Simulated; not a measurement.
# Y3Ga3Mg3, a composed functional: a self-consistent calculation at fixed positions

Program: an electronic-structure code (development build), plane waves with its own PAW datasets. The cell is strained, with displaced atoms. It was generated, and needn't be a real material.

## Input

Lengths are in Å, energies in eV and positions fractional. Keys for the starting density, mixing and convergence are left out.

```yaml
crystal:
  lattice:
    - [3.687591, 6.399754, 0.049772]
    - [-3.673109, 6.391393, 0.079735]
    - [-0.018222, 0.045471, 4.522994]
  atoms:
    - { symbol: "Y", position: [0.54301, 0.428449, 0.444714] }
    - { symbol: "Y", position: [0.389232, 0.996562, 0.50788] }
    - { symbol: "Y", position: [0.015021, 0.530942, 0.557393] }
    - { symbol: Ga, position: [0.327583, 0.355445, 0.055898] }
    - { symbol: Ga, position: [0.660914, 0.639305, 0.999361] }
    - { symbol: Ga, position: [0.018302, 0.990717, 0.474291] }
    - { symbol: Mg, position: [0.232787, 0.747707, 0.996472] }
    - { symbol: Mg, position: [0.732889, 0.021068, 0.963792] }
    - { symbol: Mg, position: [0.988903, 0.230141, 0.985554] }
kpoints:
  mp_grid: { grid: [3, 3, 4], shift: [0.0, 0.5, 0.5] }
magnetization:
  spin_polarized: false
scf:
  occupations: { method: methfessel_paxton, width: 0.0105 }
  lower_state_search: "off"
hamiltonian:
  pseudopotentials: { kind: paw }
  xc: { exchange: r2scan, correlation: pbesol }
basis:
  ecutwfc: 500
```

## Result

- Free energy: -28774.5954 eV per cell, -3197.1773 eV per atom (its zero depends on the PAW datasets)
- Energy extrapolated to zero smearing: -28774.5954 eV per cell
- Valence electrons: 102
- k-points at the start of the run: 18
- Spin: not polarised

Electrons near each atom are the smooth valence density's integral over a sphere (radii in Å: Y 1.40, Ga 1.40, Mg 1.40). The spheres may overlap, only waves up to 11 Å⁻¹ are summed, and the values aren't ionic charges.

| Atom | Electrons |
|---|---|
| Y 1 | 8.83 |
| Y 2 | 8.77 |
| Y 3 | 8.75 |
| Ga 4 | 12.26 |
| Ga 5 | 12.08 |
| Ga 6 | 12.11 |
| Mg 7 | 9.02 |
| Mg 8 | 8.87 |
| Mg 9 | 8.99 |

Long-wave Fourier components of the smooth valence density, as its integral over the cell times exp(-iG·r), in electrons:

| h k l | d, Å | Re | Im |
|---|---|---|---|
| 1 1 0 | 6.395 | 7.70 | -1.65 |
| 1 0 0 | 6.386 | 2.26 | -5.38 |
| 0 1 0 | 6.373 | -1.13 | -2.66 |
| 0 0 1 | 4.522 | 13.5 | -2.25 |
| 1 1 1 | 3.728 | -1.06 | -2.53 |
| 0 1 1 | 3.718 | -12.6 | 2.52 |
| 1 0 1 | 3.696 | -11.3 | 9.45 |
| 2 1 0 | 3.693 | 14.9 | -6.36 |
| 1 0 -1 | 3.685 | -3.41 | 0.04 |
| 1 2 0 | 3.685 | 18.3 | 3.19 |
| 1 -1 0 | 3.680 | 14.7 | 4.32 |
| 0 1 -1 | 3.659 | -5.90 | -2.29 |
| 1 1 -1 | 3.658 | -5.18 | 6.41 |
| 2 2 0 | 3.197 | -1.02 | 1.20 |

This state isn't known to be the ground state.
